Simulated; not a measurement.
# NdPb3, revPBE: a self-consistent calculation at fixed positions

Program: an electronic-structure code (development build), plane waves with its own PAW datasets. The cell is a known structure type with other elements put in, at an estimated volume. It was generated, and needn't be a real material.

## Input

Lengths are in Å, energies in eV and positions fractional. Keys for the starting density, mixing and convergence are left out.

```yaml
crystal:
  lattice:
    - [4.8864, 0.0, 0.0]
    - [0.0, 4.8864, 0.0]
    - [0.0, 0.0, 4.8864]
  atoms:
    - { symbol: Nd, position: [0.0, 0.0, 0.0] }
    - { symbol: Pb, position: [0.0, 0.5, 0.5] }
    - { symbol: Pb, position: [0.5, 0.0, 0.5] }
    - { symbol: Pb, position: [0.5, 0.5, 0.0] }
kpoints:
  mp_grid: { grid: [4, 4, 4], shift: [0.0, 0.0, 0.0] }
magnetization:
  spin_polarized: false
scf:
  occupations: { method: fermi_dirac }
  lower_state_search: "off"
hamiltonian:
  pseudopotentials: { kind: paw }
  xc: revpbe
basis:
  ecutwfc: 420
```

## Result

- Free energy: -43089.9327 eV per cell, -10772.4832 eV per atom (its zero depends on the PAW datasets)
- Energy extrapolated to zero smearing: -43089.6470 eV per cell
- Valence electrons: 56
- k-points at the start of the run: 10
- Spin: not polarised

Electrons near each atom are the smooth valence density's integral over a sphere (radii in Å: Nd 1.40, Pb 1.40). The spheres may overlap, only waves up to 11 Å⁻¹ are summed, and the values aren't ionic charges.

| Atom | Electrons |
|---|---|
| Nd 1 | 11.53 |
| Pb 2 | 12.05 |
| Pb 3 | 12.05 |
| Pb 4 | 12.05 |

Long-wave Fourier components of the smooth valence density, as its integral over the cell times exp(-iG·r), in electrons:

| h k l | d, Å | Re | Im |
|---|---|---|---|
| 0 0 1 | 4.886 | -0.64 | 0.00 |
| 0 1 0 | 4.886 | -0.64 | 0.00 |
| 1 0 0 | 4.886 | -0.64 | 0.00 |
| 0 1 1 | 3.455 | -0.96 | 0.00 |
| 0 1 -1 | 3.455 | -0.96 | 0.00 |
| 1 0 1 | 3.455 | -0.96 | 0.00 |
| 1 0 -1 | 3.455 | -0.96 | 0.00 |
| 1 1 0 | 3.455 | -0.96 | 0.00 |
| 1 -1 0 | 3.455 | -0.96 | 0.00 |
| 1 1 1 | 2.821 | 26.9 | 0.00 |
| 1 1 -1 | 2.821 | 26.9 | 0.00 |
| 1 -1 1 | 2.821 | 26.9 | 0.00 |
| 1 -1 -1 | 2.821 | 26.9 | 0.00 |
| 0 0 2 | 2.443 | 22.3 | 0.00 |

This state isn't known to be the ground state.
